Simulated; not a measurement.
# O3BaMn, a composed functional: a self-consistent calculation at fixed positions

Program: an electronic-structure code (development build), plane waves with its own PAW datasets. The cell is a known structure type with other elements put in, at an estimated volume. It was generated, and needn't be a real material.

## Input

Lengths are in Å, energies in eV and positions fractional. Keys for the starting density, mixing and convergence are left out.

```yaml
crystal:
  lattice:
    - [4.18441943, 0.0, 0.0]
    - [0.0, 4.18441943, 0.0]
    - [0.0, 0.0, 4.18441943]
  atoms:
    - { symbol: O, position: [0.0, 0.5, 0.5] }
    - { symbol: O, position: [0.5, 0.0, 0.5] }
    - { symbol: O, position: [0.5, 0.5, 0.0] }
    - { symbol: Ba, position: [0.0, 0.0, 0.0] }
    - { symbol: Mn, position: [0.5, 0.5, 0.5], spin: 4.5 }
kpoints:
  mp_grid: { grid: [3, 3, 3], shift: [0, 0, 0] }
magnetization:
  spin_polarized: true
scf:
  occupations: { method: fermi_dirac }
hamiltonian:
  pseudopotentials: { kind: paw }
  xc:
    exchange: pbe
    correlation: pbe
    exx: { coeff: 0.331, omega: 0.332 }
basis:
  ecutwfc: 420
```

## Result

The hybrid ran on the mesh above. Its free energy and density were then corrected to a 4×4×4 mesh, by adding the change that a PBE run showed between the two meshes.

- Free energy: -11557.0204 eV per cell, -2311.4041 eV per atom (its zero depends on the PAW datasets)
- Valence electrons: 43
- Spin: collinear
- Total spin moment of the cell: about 3.0 μB

Electrons near each atom are the smooth valence density's integral over a sphere (radii in Å: O 0.95, Ba 1.40, Mn 1.40). The spheres may overlap, only waves up to 11 Å⁻¹ are summed, and the values aren't ionic charges. The spin moments are the program's own, from other spheres that don't overlap.

| Atom | Electrons | Spin moment, μB |
|---|---|---|
| O 1 | 5.60 | -0.29 |
| O 2 | 5.51 | -0.64 |
| O 3 | 5.62 | -0.16 |
| Ba 4 | 7.33 | 0.01 |
| Mn 5 | 14.33 | 3.70 |

Long-wave Fourier components of the smooth valence density, as the integral over the cell of the density times exp(-iG·r), in electrons:

| h k l | d, Å | Re | Im |
|---|---|---|---|
| 0 0 1 | 4.184 | -11.5 | 0.00 |
| 0 1 0 | 4.184 | -11.9 | 0.00 |
| 1 0 0 | 4.184 | -11.6 | 0.00 |
| 0 1 1 | 2.959 | 9.01 | 0.00 |
| 0 1 -1 | 2.959 | 9.01 | 0.00 |
| 1 0 1 | 2.959 | 8.81 | 0.00 |
| 1 0 -1 | 2.959 | 8.81 | 0.00 |
| 1 1 0 | 2.959 | 8.99 | 0.00 |
| 1 -1 0 | 2.959 | 8.99 | 0.00 |
| 1 1 1 | 2.416 | 4.53 | 0.00 |
| 1 1 -1 | 2.416 | 4.53 | 0.00 |
| 1 -1 1 | 2.416 | 4.53 | 0.00 |
| 1 -1 -1 | 2.416 | 4.53 | 0.00 |
| 0 0 2 | 2.092 | 18.4 | 0.00 |

This state isn't known to be the ground state. The atoms' spin moments are those before the correction to the finer mesh.
